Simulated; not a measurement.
# Ge5Lu2, a composed functional: a self-consistent calculation at fixed positions

Program: an electronic-structure code (development build), plane waves with its own PAW datasets. The cell is a crystal's, with a point defect. It was generated, and needn't be a real material.

## Input

Lengths are in Å, energies in eV and positions fractional. Keys for the starting density, mixing and convergence are left out.

```yaml
crystal:
  lattice:
    - [8.48173, -0.073504, -0.031416]
    - [-0.036752, 4.257259, -0.037827]
    - [-0.015708, -0.037827, 4.239971]
  atoms:
    - { symbol: Ge, position: [0.504842, 0.513053, 0.495241] }
    - { symbol: Ge, position: [0.272401, 0.984614, 0.528925] }
    - { symbol: Ge, position: [0.752954, 0.005896, 0.503767] }
    - { symbol: Ge, position: [0.272587, 0.532305, 0.014284] }
    - { symbol: Ge, position: [0.752741, 0.507232, 0.97709] }
    - { symbol: Lu, position: [0.995182, 0.973785, 0.032715] }
    - { symbol: Lu, position: [0.523994, 0.030054, 0.962289] }
kpoints:
  mp_grid: { grid: [2, 4, 4], shift: [0.5, 0.0, 0.5] }
magnetization:
  spin_polarized: false
scf:
  occupations: { method: fermi_dirac, width: 0.0179 }
  lower_state_search: "off"
hamiltonian:
  pseudopotentials: { kind: paw }
  xc: { exchange: r2scan, correlation: pbe }
basis:
  ecutwfc: 500
```

## Result

- Free energy: -50995.9782 eV per cell, -7285.1397 eV per atom (its zero depends on the PAW datasets)
- Energy extrapolated to zero smearing: -50995.9749 eV per cell
- Valence electrons: 120
- k-points at the start of the run: 16
- Spin: not polarised

Electrons near each atom are the smooth valence density's integral over a sphere (radii in Å: Ge 1.40, Lu 1.40). The spheres may overlap, only waves up to 11 Å⁻¹ are summed, and the values aren't ionic charges.

| Atom | Electrons |
|---|---|
| Ge 1 | 12.85 |
| Ge 2 | 12.84 |
| Ge 3 | 12.94 |
| Ge 4 | 12.82 |
| Ge 5 | 12.91 |
| Lu 6 | 22.72 |
| Lu 7 | 23.01 |

Long-wave Fourier components of the smooth valence density, as its integral over the cell times exp(-iG·r), in electrons:

| h k l | d, Å | Re | Im |
|---|---|---|---|
| 1 0 0 | 8.481 | -16.2 | 4.94 |
| 0 1 0 | 4.256 | 28.6 | 3.93 |
| 2 0 0 | 4.240 | 6.17 | 1.68 |
| 0 0 1 | 4.239 | 28.0 | 3.27 |
| 1 -1 0 | 3.831 | 7.49 | -2.50 |
| 1 0 -1 | 3.804 | 12.4 | 11.1 |
| 1 0 1 | 3.780 | 9.62 | -5.41 |
| 1 1 0 | 3.778 | 14.5 | 8.42 |
| 0 1 -1 | 3.031 | 2.96 | -1.59 |
| 2 -1 0 | 3.030 | 25.1 | -0.98 |
| 2 0 -1 | 3.010 | 21.8 | -0.97 |
| 2 0 1 | 2.987 | 23.9 | -5.62 |
| 2 1 0 | 2.978 | 21.0 | -5.64 |
| 0 1 1 | 2.977 | 5.54 | 2.92 |

This state isn't known to be the ground state.
